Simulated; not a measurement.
# Sr3As3Na3, PBE: a self-consistent calculation at fixed positions

Program: an electronic-structure code (development build), plane waves with its own PAW datasets. The cell is a crystal's, with a point defect. It was generated, and needn't be a real material.

## Input

Lengths are in Å, energies in eV and positions fractional. Keys for the starting density, mixing and convergence are left out.

```yaml
crystal:
  lattice:
    - [3.962878, 6.701894, -0.118406]
    - [-4.004015, 6.725644, -0.155753]
    - [0.021872, -0.092699, 4.638901]
  atoms:
    - { symbol: Sr, position: [0.59617, 0.407112, 0.50938] }
    - { symbol: Sr, position: [0.388719, 0.013182, 0.527227] }
    - { symbol: As, position: [0.002612, 0.58227, 0.537813] }
    - { symbol: Sr, position: [0.010268, 0.987599, 0.466412] }
    - { symbol: As, position: [0.337447, 0.307095, 0.995901] }
    - { symbol: As, position: [0.676645, 0.646148, 0.98935] }
    - { symbol: Na, position: [0.225308, 0.753306, 0.018671] }
    - { symbol: Na, position: [0.705711, 0.006204, 0.949969] }
    - { symbol: Na, position: [0.026833, 0.232304, 0.978212] }
kpoints:
  mp_grid: { grid: [3, 3, 4], shift: [0.5, 0.0, 0.5] }
magnetization:
  spin_polarized: false
scf:
  occupations: { method: fermi_dirac }
  lower_state_search: "off"
hamiltonian:
  pseudopotentials: { kind: paw }
  xc: pbe
basis:
  ecutwfc: 420
```

## Result

- Free energy: -29659.3848 eV per cell, -3295.4872 eV per atom (its zero depends on the PAW datasets)
- Energy extrapolated to zero smearing: -29659.2724 eV per cell
- Valence electrons: 102
- k-points at the start of the run: 18
- Spin: not polarised

Electrons near each atom are the smooth valence density's integral over a sphere (radii in Å: Sr 1.40, As 1.40, Na 1.40). The spheres may overlap, only waves up to 11 Å⁻¹ are summed, and the values aren't ionic charges.

| Atom | Electrons |
|---|---|
| Sr 1 | 8.04 |
| Sr 2 | 8.10 |
| As 3 | 13.62 |
| Sr 4 | 8.19 |
| As 5 | 13.94 |
| As 6 | 13.83 |
| Na 7 | 8.39 |
| Na 8 | 8.43 |
| Na 9 | 8.46 |

Long-wave Fourier components of the smooth valence density, as the integral over the cell of the density times exp(-iG·r), in electrons:

| h k l | d, Å | Re | Im |
|---|---|---|---|
| 0 1 0 | 6.868 | -6.30 | -0.03 |
| 1 0 0 | 6.833 | 2.61 | -2.43 |
| 1 1 0 | 6.710 | -11.0 | 1.58 |
| 0 0 1 | 4.636 | 15.6 | 6.83 |
| 1 -1 0 | 3.983 | 9.41 | -8.26 |
| 1 2 0 | 3.910 | 14.7 | 4.05 |
| 0 1 -1 | 3.894 | -0.67 | -3.22 |
| 2 1 0 | 3.891 | 10.1 | -1.26 |
| 1 1 -1 | 3.888 | -3.00 | 2.82 |
| 1 0 -1 | 3.859 | -9.72 | -0.43 |
| 1 0 1 | 3.814 | -15.4 | -0.10 |
| 0 1 1 | 3.792 | 0.69 | -5.32 |
| 1 1 1 | 3.744 | -5.56 | -8.99 |
| 0 2 0 | 3.434 | 0.17 | -9.59 |

This state isn't known to be the ground state.
